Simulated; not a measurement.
# Y2S2Ge2, PBE: a self-consistent calculation at fixed positions

Program: an electronic-structure code (development build), plane waves with its own PAW datasets. The cell is a known structure type with other elements put in, then strained and with its atoms displaced. It was generated, and needn't be a real material.

## Input

Lengths are in Å, energies in eV and positions fractional. Keys for the starting density, mixing and convergence are left out.

```yaml
crystal:
  lattice:
    - [-0.051072, 3.958893, -0.008316]
    - [3.928211, -0.051072, 0.046586]
    - [1.838053, 1.971853, -8.516587]
  atoms:
    - { symbol: "Y", position: [0.177739, 0.103535, 0.73497] }
    - { symbol: "Y", position: [0.852464, 0.875344, 0.247274] }
    - { symbol: S, position: [0.265765, 0.365368, 0.394723] }
    - { symbol: S, position: [0.706261, 0.675374, 0.611394] }
    - { symbol: Ge, position: [0.451018, 0.968392, 0.02507] }
    - { symbol: Ge, position: [0.995547, 0.470897, 0.01114] }
kpoints:
  mp_grid: { grid: [5, 5, 2], shift: [0.5, 0.5, 0.0] }
magnetization:
  spin_polarized: false
scf:
  occupations: { method: cold, width: 0.0187 }
  lower_state_search: "off"
hamiltonian:
  pseudopotentials: { kind: paw }
  xc: pbe
basis:
  ecutwfc: 420
```

## Result

- Free energy: -18097.2592 eV per cell, -3016.2099 eV per atom (its zero depends on the PAW datasets)
- Energy extrapolated to zero smearing: -18097.2593 eV per cell
- Valence electrons: 62
- k-points at the start of the run: 26
- Spin: not polarised

Electrons near each atom are the smooth valence density's integral over a sphere (radii in Å: Y 1.40, S 1.32, Ge 1.40). The spheres may overlap, only waves up to 11 Å⁻¹ are summed, and the values aren't ionic charges.

| Atom | Electrons |
|---|---|
| Y 1 | 8.76 |
| Y 2 | 8.93 |
| S 3 | 5.20 |
| S 4 | 5.22 |
| Ge 5 | 13.00 |
| Ge 6 | 12.97 |

Long-wave Fourier components of the smooth valence density, as its integral over the cell times exp(-iG·r), in electrons:

| h k l | d, Å | Re | Im |
|---|---|---|---|
| 0 0 1 | 8.534 | 17.0 | -2.91 |
| 0 0 2 | 4.267 | 9.42 | -6.79 |
| 1 0 1 | 3.859 | 7.71 | -2.83 |
| 1 0 0 | 3.852 | 6.04 | -3.79 |
| 0 1 0 | 3.846 | 5.83 | 1.41 |
| 0 1 1 | 3.807 | 7.67 | 0.29 |
| 0 1 -1 | 3.268 | -2.31 | 0.33 |
| 1 0 2 | 3.255 | -1.07 | -0.93 |
| 1 0 -1 | 3.243 | -4.13 | -1.51 |
| 0 1 2 | 3.196 | -4.76 | -3.96 |
| 0 0 3 | 2.845 | 20.5 | -6.11 |
| 1 -1 0 | 2.824 | -5.12 | -0.15 |
| 1 1 1 | 2.752 | -4.01 | -4.46 |
| 1 -1 1 | 2.697 | -17.4 | 1.82 |

This state isn't known to be the ground state.
